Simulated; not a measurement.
# Sc6Ge6Rh4, r2SCAN: a self-consistent calculation at fixed positions

Program: an electronic-structure code (development build), plane waves with its own PAW datasets. The cell is disordered. It was generated, and needn't be a real material.

## Input

Lengths are in Å, energies in eV and positions fractional. Keys for the starting density, mixing and convergence are left out.

```yaml
crystal:
  lattice:
    - [6.255721, 0.593313, -1.464811]
    - [-1.396862, 8.471577, -0.568728]
    - [-1.277807, 0.801371, 5.623395]
  atoms:
    - { symbol: Sc, position: [0.330921, 0.903732, 0.016728] }
    - { symbol: Sc, position: [0.267199, 0.998359, 0.483033] }
    - { symbol: Ge, position: [0.696091, 0.722251, 0.194637] }
    - { symbol: Ge, position: [0.033634, 0.235998, 0.096518] }
    - { symbol: Ge, position: [0.018957, 0.618059, 0.184331] }
    - { symbol: Ge, position: [0.922477, 0.288498, 0.414261] }
    - { symbol: Ge, position: [0.226423, 0.191718, 0.786196] }
    - { symbol: Ge, position: [0.155404, 0.675376, 0.609814] }
    - { symbol: Sc, position: [0.873667, 0.951526, 0.99667] }
    - { symbol: Sc, position: [0.893711, 0.479297, 0.754683] }
    - { symbol: Sc, position: [0.536412, 0.718463, 0.544864] }
    - { symbol: Sc, position: [0.477279, 0.26918, 0.25039] }
    - { symbol: Rh, position: [0.738375, 0.003016, 0.474792] }
    - { symbol: Rh, position: [0.619738, 0.230688, 0.8128] }
    - { symbol: Rh, position: [0.305721, 0.43308, 0.519125] }
    - { symbol: Rh, position: [0.334081, 0.573641, 0.064887] }
kpoints:
  mp_grid: { grid: [3, 2, 4], shift: [0.0, 0.0, 0.5] }
magnetization:
  spin_polarized: false
scf:
  occupations: { method: fermi_dirac }
  lower_state_search: "off"
hamiltonian:
  pseudopotentials: { kind: paw }
  xc: r2scan
basis:
  ecutwfc: 500
```

## Result

- Free energy: -64325.5008 eV per cell, -4020.3438 eV per atom (its zero depends on the PAW datasets)
- Energy extrapolated to zero smearing: -64325.3326 eV per cell
- Valence electrons: 218
- k-points at the start of the run: 12
- Spin: not polarised

Electrons near each atom are the smooth valence density's integral over a sphere (radii in Å: Sc 1.40, Ge 1.40, Rh 1.40). The spheres may overlap, only waves up to 11 Å⁻¹ are summed, and the values aren't ionic charges.

| Atom | Electrons |
|---|---|
| Sc 1 | 9.63 |
| Sc 2 | 9.61 |
| Ge 3 | 13.28 |
| Ge 4 | 13.42 |
| Ge 5 | 13.34 |
| Ge 6 | 13.31 |
| Ge 7 | 13.40 |
| Ge 8 | 13.33 |
| Sc 9 | 9.67 |
| Sc 10 | 9.68 |
| Sc 11 | 9.66 |
| Sc 12 | 9.69 |
| Rh 13 | 16.14 |
| Rh 14 | 16.36 |
| Rh 15 | 16.43 |
| Rh 16 | 16.46 |

Long-wave Fourier components of the smooth valence density, as its integral over the cell times exp(-iG·r), in electrons:

| h k l | d, Å | Re | Im |
|---|---|---|---|
| 0 1 0 | 8.555 | -11.5 | -12.8 |
| 1 0 0 | 5.857 | 5.57 | -15.1 |
| 0 0 1 | 5.262 | -7.32 | -8.33 |
| 1 0 -1 | 5.115 | -3.91 | 5.26 |
| 1 -1 0 | 4.850 | -6.76 | 27.4 |
| 1 1 0 | 4.816 | -5.34 | 16.2 |
| 0 1 1 | 4.683 | 16.6 | 7.21 |
| 1 -1 -1 | 4.594 | -10.2 | -0.29 |
| 0 1 -1 | 4.304 | -16.1 | -2.76 |
| 0 2 0 | 4.277 | -18.9 | -20.1 |
| 1 1 -1 | 4.212 | 6.68 | -15.0 |
| 0 2 1 | 3.484 | -10.7 | -7.45 |
| 1 -2 0 | 3.467 | 12.4 | -3.25 |
| 1 -2 -1 | 3.453 | 21.1 | -22.5 |

This state isn't known to be the ground state.
